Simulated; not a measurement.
# O4BrGdBi2, PBE: a self-consistent calculation at fixed positions

Program: an electronic-structure code (development build), plane waves with its own PAW datasets. The cell is strained, with displaced atoms. It was generated, and needn't be a real material.

## Input

Lengths are in Å, energies in eV and positions fractional. Keys for the starting density, mixing and convergence are left out.

```yaml
crystal:
  lattice:
    - [4.033451, 0.00246, -0.017804]
    - [0.00246, 4.018133, 0.024612]
    - [-0.041916, 0.057944, 9.422013]
  atoms:
    - { symbol: O, position: [0.498266, 0.010871, 0.848956] }
    - { symbol: O, position: [0.990325, 0.499989, 0.850164] }
    - { symbol: O, position: [0.487881, 0.00512, 0.149466] }
    - { symbol: O, position: [0.001066, 0.490242, 0.14406] }
    - { symbol: Br, position: [0.989435, 0.006849, 0.503514] }
    - { symbol: Gd, position: [0.001457, 0.012337, 0.993611] }
    - { symbol: Bi, position: [0.503004, 0.505243, 0.726862] }
    - { symbol: Bi, position: [0.499011, 0.496914, 0.274502] }
kpoints:
  mp_grid: { grid: [5, 5, 2], shift: [0.0, 0.0, 0.0] }
magnetization:
  spin_polarized: false
scf:
  occupations: { method: fermi_dirac }
  lower_state_search: "off"
hamiltonian:
  pseudopotentials: { kind: paw }
  xc: pbe
basis:
  ecutwfc: 420
```

## Result

- Free energy: -39175.9571 eV per cell, -4896.9946 eV per atom (its zero depends on the PAW datasets)
- Energy extrapolated to zero smearing: -39175.5956 eV per cell
- Valence electrons: 79
- k-points at the start of the run: 26
- Spin: not polarised

Electrons near each atom are the smooth valence density's integral over a sphere (radii in Å: O 0.95, Br 1.40, Gd 1.40, Bi 1.40). The spheres may overlap, only waves up to 11 Å⁻¹ are summed, and the values aren't ionic charges.

| Atom | Electrons |
|---|---|
| O 1 | 5.62 |
| O 2 | 5.62 |
| O 3 | 5.60 |
| O 4 | 5.59 |
| Br 5 | 6.04 |
| Gd 6 | 15.76 |
| Bi 7 | 12.60 |
| Bi 8 | 12.57 |

Long-wave Fourier components of the smooth valence density, as its integral over the cell times exp(-iG·r), in electrons:

| h k l | d, Å | Re | Im |
|---|---|---|---|
| 0 0 1 | 9.421 | 20.2 | 0.98 |
| 0 0 2 | 4.711 | -8.59 | 0.91 |
| 1 0 0 | 4.033 | -2.73 | 0.13 |
| 0 1 0 | 4.018 | -2.76 | -1.88 |
| 1 0 -1 | 3.720 | 12.2 | -1.12 |
| 0 1 1 | 3.712 | 10.5 | -0.82 |
| 1 0 1 | 3.696 | 10.6 | 0.15 |
| 0 1 -1 | 3.680 | 11.5 | -1.75 |
| 0 0 3 | 3.140 | -2.66 | 0.82 |
| 1 0 -2 | 3.077 | 29.9 | -0.45 |
| 0 1 2 | 3.076 | 28.7 | -0.21 |
| 1 0 2 | 3.050 | 28.6 | 0.57 |
| 0 1 -2 | 3.039 | 28.2 | -1.48 |
| 1 1 0 | 2.848 | 9.93 | -1.46 |

This state isn't known to be the ground state.
